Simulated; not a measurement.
# F6CdNi, r2SCAN +U: a self-consistent calculation at fixed positions

Program: an electronic-structure code (development build), plane waves with its own PAW datasets. The cell is a known structure type with other elements put in, then strained and with its atoms displaced. It was generated, and needn't be a real material.

## Input

Lengths are in Å, energies in eV and positions fractional. Keys for the starting density, mixing and convergence are left out.

```yaml
crystal:
  lattice:
    - [5.17913, -0.140635, -0.057872]
    - [-2.711359, 4.476604, 0.022068]
    - [0.029215, -2.944644, 4.547058]
  atoms:
    - { symbol: F, position: [0.469781, 0.308594, 0.293152] }
    - { symbol: F, position: [0.017243, 0.455979, 0.239903] }
    - { symbol: F, position: [0.811852, 0.823294, 0.246067] }
    - { symbol: F, position: [0.54618, 0.732576, 0.708849] }
    - { symbol: F, position: [0.001291, 0.581355, 0.744722] }
    - { symbol: F, position: [0.170465, 0.18194, 0.772344] }
    - { symbol: Cd, position: [0.552936, 0.017985, 0.506137] }
    - { symbol: Ni, position: [0.036218, 0.055336, 0.014114], spin: 2.0 }
kpoints:
  mp_grid: { grid: [5, 5, 4], shift: [0.0, 0.0, 0.0] }
magnetization:
  spin_polarized: true
scf:
  occupations: { method: fermi_dirac, width: 0.0453 }
hamiltonian:
  pseudopotentials: { kind: paw }
  xc: r2scan
  hubbard:
    projectors: all-electron-ortho-atomic
    sites: [{ species: Ni, l: d, u_eff: 6.57 }]
basis:
  ecutwfc: 500
```

## Result

- Free energy: -18965.6022 eV per cell, -2370.7003 eV per atom (its zero depends on the PAW datasets)
- Energy extrapolated to zero smearing: -18965.6005 eV per cell
- Valence electrons: 80
- k-points at the start of the run: 51
- Spin: collinear
- Total spin moment of the cell: about 0.0 μB

Electrons near each atom are the smooth valence density's integral over a sphere (radii in Å: F 0.96, Cd 1.40, Ni 1.38). The spheres may overlap, only waves up to 11 Å⁻¹ are summed, and the values aren't ionic charges. The spin moments are the program's own, from other spheres that don't overlap.

| Atom | Electrons | Spin moment, μB |
|---|---|---|
| F 1 | 6.54 | -0.42 |
| F 2 | 6.64 | -0.18 |
| F 3 | 6.64 | -0.18 |
| F 4 | 6.53 | -0.44 |
| F 5 | 6.64 | -0.19 |
| F 6 | 6.72 | -0.17 |
| Cd 7 | 18.40 | -0.01 |
| Ni 8 | 17.88 | 1.42 |

Eigenvalues of the Hubbard occupation matrices (spin up; spin down):

- Ni 8 3d: 0.81 0.99 1.00 1.00 1.00; 0.07 0.14 1.00 1.00 1.00

Long-wave Fourier components of the smooth valence density, as its integral over the cell times exp(-iG·r), in electrons:

| h k l | d, Å | Re | Im |
|---|---|---|---|
| 0 0 1 | 4.542 | -3.06 | -0.76 |
| 1 -1 0 | 4.357 | 6.31 | 6.01 |
| 0 1 -1 | 4.193 | 4.65 | -5.35 |
| 1 0 0 | 4.124 | 5.57 | 1.94 |
| 1 -1 1 | 3.764 | 23.5 | -3.72 |
| 1 0 -1 | 3.706 | 24.8 | -7.88 |
| 0 1 0 | 3.690 | 19.7 | -5.00 |
| 1 -1 -1 | 2.755 | 28.8 | 1.09 |
| 0 1 -2 | 2.699 | 25.5 | -4.86 |
| 1 0 1 | 2.656 | 32.8 | -8.42 |
| 1 -2 1 | 2.614 | 12.0 | 1.80 |
| 2 -1 0 | 2.586 | 11.6 | -7.33 |
| 1 1 -1 | 2.494 | 7.46 | -10.2 |
| 1 0 -2 | 2.333 | -6.84 | 2.49 |

This state isn't known to be the ground state.
